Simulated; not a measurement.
# Co2, a composed functional: a self-consistent calculation at fixed positions

Program: an electronic-structure code (development build), plane waves with its own PAW datasets. The cell is a known structure type with other elements put in, at an estimated volume. It was generated, and needn't be a real material.

## Input

Lengths are in Å, energies in eV and positions fractional. Keys for the starting density, mixing and convergence are left out.

```yaml
crystal:
  lattice:
    - [1.267561, 2.195478, 0.0]
    - [-1.267561, 2.195478, 0.0]
    - [0.0, 0.0, 4.011802]
  atoms:
    - { symbol: Co, position: [0.33333, 0.33334, 0.25] }
    - { symbol: Co, position: [0.66666, 0.66667, 0.75] }
kpoints:
  mp_grid: { grid: [8, 8, 5], shift: [0.0, 0.0, 0.0] }
magnetization:
  spin_polarized: false
scf:
  occupations: { method: cold, width: 0.0286 }
  lower_state_search: "off"
hamiltonian:
  pseudopotentials: { kind: paw }
  xc: { exchange: r2scan, correlation: pbe }
basis:
  ecutwfc: 500
```

## Result

- Free energy: -10260.5124 eV per cell, -5130.2562 eV per atom (its zero depends on the PAW datasets)
- Energy extrapolated to zero smearing: -10260.5122 eV per cell
- Valence electrons: 34
- k-points at the start of the run: 30
- Spin: not polarised

Electrons near each atom are the smooth valence density's integral over a sphere (radii in Å: Co 1.39). The spheres may overlap, only waves up to 11 Å⁻¹ are summed, and the values aren't ionic charges.

| Atom | Electrons |
|---|---|
| Co 1 | 17.01 |
| Co 2 | 17.01 |

Long-wave Fourier components of the smooth valence density, as its integral over the cell times exp(-iG·r), in electrons:

| h k l | d, Å | Re | Im |
|---|---|---|---|
| 0 1 0 | 2.196 | -10.3 | 0.00 |
| 1 0 0 | 2.196 | -10.3 | 0.00 |
| 1 1 0 | 2.196 | -10.3 | 0.00 |
| 0 0 2 | 2.006 | -19.1 | 0.00 |
| 0 1 1 | 1.926 | -16.0 | 0.00 |
| 0 1 -1 | 1.926 | 16.0 | 0.00 |
| 1 0 1 | 1.926 | -16.0 | 0.00 |
| 1 0 -1 | 1.926 | 16.0 | 0.00 |
| 1 1 1 | 1.926 | 16.0 | 0.00 |
| 1 1 -1 | 1.926 | -16.0 | 0.00 |
| 0 1 2 | 1.481 | 6.98 | 0.00 |
| 0 1 -2 | 1.481 | 6.98 | 0.00 |
| 1 0 2 | 1.481 | 6.98 | 0.00 |
| 1 0 -2 | 1.481 | 6.98 | 0.00 |

This state isn't known to be the ground state.
